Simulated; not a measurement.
# F6In2Ir, a composed functional: a self-consistent calculation at fixed positions

Program: an electronic-structure code (development build), plane waves with its own PAW datasets. The cell is a known structure type with other elements put in, then strained and with its atoms displaced. It was generated, and needn't be a real material.

## Input

Lengths are in Å, energies in eV and positions fractional. Keys for the starting density, mixing and convergence are left out.

```yaml
crystal:
  lattice:
    - [5.495485, -0.088144, -0.108657]
    - [-2.824078, 4.825729, 0.061713]
    - [-0.087293, 0.00685, 4.408969]
  atoms:
    - { symbol: F, position: [0.171749, 0.847768, 0.246874] }
    - { symbol: F, position: [0.142247, 0.320728, 0.245532] }
    - { symbol: F, position: [0.661891, 0.804178, 0.226973] }
    - { symbol: F, position: [0.843499, 0.132194, 0.772397] }
    - { symbol: F, position: [0.339527, 0.152486, 0.807424] }
    - { symbol: F, position: [0.831127, 0.662479, 0.77121] }
    - { symbol: In, position: [0.322434, 0.646383, 0.666312] }
    - { symbol: In, position: [0.678441, 0.363769, 0.266424] }
    - { symbol: Ir, position: [0.990124, 0.013761, 0.988777] }
kpoints:
  mp_grid: { grid: [4, 4, 4], shift: [0.0, 0.0, 0.5] }
magnetization:
  spin_polarized: false
scf:
  occupations: { method: gaussian, width: 0.0662 }
  lower_state_search: "off"
hamiltonian:
  pseudopotentials: { kind: paw }
  xc: { exchange: { rpw86: 0.55, pbe: 0.45 }, correlation: lyp }
basis:
  ecutwfc: 420
```

## Result

- Free energy: -28077.6621 eV per cell, -3119.7402 eV per atom (its zero depends on the PAW datasets)
- Energy extrapolated to zero smearing: -28077.6503 eV per cell
- Valence electrons: 85
- k-points at the start of the run: 32
- Spin: not polarised

Electrons near each atom are the smooth valence density's integral over a sphere (radii in Å: F 0.96, In 1.40, Ir 1.40). The spheres may overlap, only waves up to 11 Å⁻¹ are summed, and the values aren't ionic charges.

| Atom | Electrons |
|---|---|
| F 1 | 6.75 |
| F 2 | 6.81 |
| F 3 | 6.78 |
| F 4 | 7.17 |
| F 5 | 6.78 |
| F 6 | 6.75 |
| In 7 | 11.32 |
| In 8 | 11.31 |
| Ir 9 | 18.15 |

Long-wave Fourier components of the smooth valence density, as its integral over the cell times exp(-iG·r), in electrons:

| h k l | d, Å | Re | Im |
|---|---|---|---|
| 1 -1 0 | 4.828 | 12.5 | 1.38 |
| 0 1 0 | 4.780 | 8.15 | 0.32 |
| 1 0 0 | 4.697 | 11.2 | 1.06 |
| 0 0 1 | 4.406 | 11.9 | -0.87 |
| 1 -1 -1 | 3.314 | 19.1 | -3.18 |
| 1 0 -1 | 3.267 | 8.25 | 2.71 |
| 0 1 1 | 3.243 | 11.8 | -1.43 |
| 0 1 -1 | 3.236 | 17.9 | -7.11 |
| 1 -1 1 | 3.198 | 8.94 | -1.46 |
| 1 0 1 | 3.162 | 15.3 | 4.31 |
| 1 -2 0 | 2.795 | 12.4 | 1.98 |
| 2 -1 0 | 2.745 | 12.6 | 6.50 |
| 1 1 0 | 2.719 | 12.2 | -3.26 |
| 2 -2 0 | 2.414 | -17.3 | 4.35 |

This state isn't known to be the ground state.
